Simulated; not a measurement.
# Mg4Gd2, PBE: a self-consistent calculation at fixed positions

Program: an electronic-structure code (development build), plane waves with its own PAW datasets. The cell matches entry 1523326 of the Crystallography Open Database, at 0.968 times its volume per atom.

## Input

Lengths are in Å, energies in eV and positions fractional. Keys for the starting density, mixing and convergence are left out.

```yaml
crystal:
  lattice:
    - [0.0, 4.22854223, 4.22854223]
    - [4.22854223, 0.0, 4.22854223]
    - [4.22854223, 4.22854223, 0.0]
  atoms:
    - { symbol: Mg, position: [0.625, 0.625, 0.625] }
    - { symbol: Mg, position: [0.125, 0.625, 0.625] }
    - { symbol: Mg, position: [0.625, 0.625, 0.125] }
    - { symbol: Mg, position: [0.625, 0.125, 0.625] }
    - { symbol: Gd, position: [0.0, 0.0, 0.0] }
    - { symbol: Gd, position: [0.25, 0.25, 0.25] }
kpoints:
  mp_grid: { grid: [4, 4, 4], shift: [0.0, 0.0, 0.0] }
magnetization:
  spin_polarized: true
scf:
  occupations: { method: fermi_dirac }
hamiltonian:
  pseudopotentials: { kind: paw }
  xc: pbe
basis:
  ecutwfc: 420
```

## Result

- Free energy: -26360.2717 eV per cell, -4393.3786 eV per atom (its zero depends on the PAW datasets)
- Energy extrapolated to zero smearing: -26360.1261 eV per cell
- Valence electrons: 76
- k-points at the start of the run: 8
- Spin: collinear
- Total spin moment of the cell: about 15.5 μB

Electrons near each atom are the smooth valence density's integral over a sphere (radii in Å: Mg 1.40, Gd 1.40). The spheres may overlap, only waves up to 11 Å⁻¹ are summed, and the values aren't ionic charges. The spin moments are the program's own, from other spheres that don't overlap.

| Atom | Electrons | Spin moment, μB |
|---|---|---|
| Mg 1 | 8.98 | 0.02 |
| Mg 2 | 8.98 | 0.02 |
| Mg 3 | 8.98 | 0.02 |
| Mg 4 | 8.98 | 0.02 |
| Gd 5 | 15.66 | 7.29 |
| Gd 6 | 15.66 | 7.29 |

Long-wave Fourier components of the smooth valence density, as its integral over the cell times exp(-iG·r), in electrons:

| h k l | d, Å | Re | Im |
|---|---|---|---|
| 0 0 1 | 4.883 | 2.08 | -2.08 |
| 0 1 0 | 4.883 | 2.08 | -2.08 |
| 1 0 0 | 4.883 | 2.08 | -2.08 |
| 1 1 1 | 4.883 | 2.08 | 2.08 |
| 0 1 -1 | 2.990 | 20.6 | 0.00 |
| 1 0 -1 | 2.990 | 20.6 | 0.00 |
| 1 1 2 | 2.990 | 20.6 | 0.00 |
| 1 2 1 | 2.990 | 20.6 | 0.00 |
| 1 -1 0 | 2.990 | 20.6 | 0.00 |
| 2 1 1 | 2.990 | 20.6 | 0.00 |
| 0 1 2 | 2.550 | 18.2 | 18.2 |
| 0 2 1 | 2.550 | 18.2 | 18.2 |
| 1 0 2 | 2.550 | 18.2 | 18.2 |
| 1 1 -1 | 2.550 | 18.2 | -18.2 |

This state isn't known to be the ground state.
